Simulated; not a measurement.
# Cl4Rb2Mn, a composed functional: a self-consistent calculation at fixed positions

Program: an electronic-structure code (development build), plane waves with its own PAW datasets. The cell matches entry 2106322 of the Crystallography Open Database, at 0.960 times its volume per atom.

## Input

Lengths are in Å, energies in eV and positions fractional. Keys for the starting density, mixing and convergence are left out.

```yaml
crystal:
  lattice:
    - [-2.49107066, 2.49107066, 7.96156048]
    - [2.49107066, -2.49107066, 7.96156048]
    - [2.49107066, 2.49107066, -7.96156048]
  atoms:
    - { symbol: Cl, position: [0.1546, 0.1546, 0.0] }
    - { symbol: Cl, position: [0.8454, 0.8454, 0.0] }
    - { symbol: Rb, position: [0.3551, 0.3551, 0.0] }
    - { symbol: Rb, position: [0.6449, 0.6449, 0.0] }
    - { symbol: Cl, position: [0.5, 0.0, 0.5] }
    - { symbol: Cl, position: [0.0, 0.5, 0.5] }
    - { symbol: Mn, position: [0.0, 0.0, 0.0] }
kpoints:
  mp_grid: { grid: [4, 4, 5], shift: [0.0, 0.0, 0.5] }
magnetization:
  spin_polarized: false
scf:
  occupations: { method: cold, width: 0.1357 }
  lower_state_search: "off"
hamiltonian:
  pseudopotentials: { kind: paw }
  xc:
    exchange: { pbe: { weight: 1.0, kappa: 1.131, mu: 0.2726 } }
    correlation: lyp
basis:
  ecutwfc: 420
```

## Result

- Free energy: -14914.5695 eV per cell, -2130.6528 eV per atom (its zero depends on the PAW datasets)
- Energy extrapolated to zero smearing: -14914.5730 eV per cell
- Valence electrons: 61
- k-points at the start of the run: 27
- Spin: not polarised

Electrons near each atom are the smooth valence density's integral over a sphere (radii in Å: Cl 1.28, Rb 1.40, Mn 1.40). The spheres may overlap, only waves up to 11 Å⁻¹ are summed, and the values aren't ionic charges.

| Atom | Electrons |
|---|---|
| Cl 1 | 6.24 |
| Cl 2 | 6.24 |
| Rb 3 | 7.45 |
| Rb 4 | 7.45 |
| Cl 5 | 6.27 |
| Cl 6 | 6.27 |
| Mn 7 | 14.14 |

Long-wave Fourier components of the smooth valence density, as its integral over the cell times exp(-iG·r), in electrons:

| h k l | d, Å | Re | Im |
|---|---|---|---|
| 1 1 -1 | 7.962 | 18.3 | 0.00 |
| 0 1 0 | 4.755 | 11.0 | 0.00 |
| 0 1 -1 | 4.755 | 11.0 | 0.00 |
| 1 0 0 | 4.755 | 11.0 | 0.00 |
| 1 0 -1 | 4.755 | 11.0 | 0.00 |
| 2 2 -2 | 3.981 | 4.47 | 0.00 |
| 1 2 -2 | 3.633 | 12.1 | 0.00 |
| 1 2 -1 | 3.633 | 12.1 | 0.00 |
| 2 1 -2 | 3.633 | 12.1 | 0.00 |
| 2 1 -1 | 3.633 | 12.1 | 0.00 |
| 0 0 1 | 3.523 | 21.3 | 0.00 |
| 1 -1 0 | 3.523 | 21.3 | 0.00 |
| 0 2 -1 | 3.222 | -2.15 | 0.00 |
| 1 1 0 | 3.222 | -2.15 | 0.00 |

This state isn't known to be the ground state.
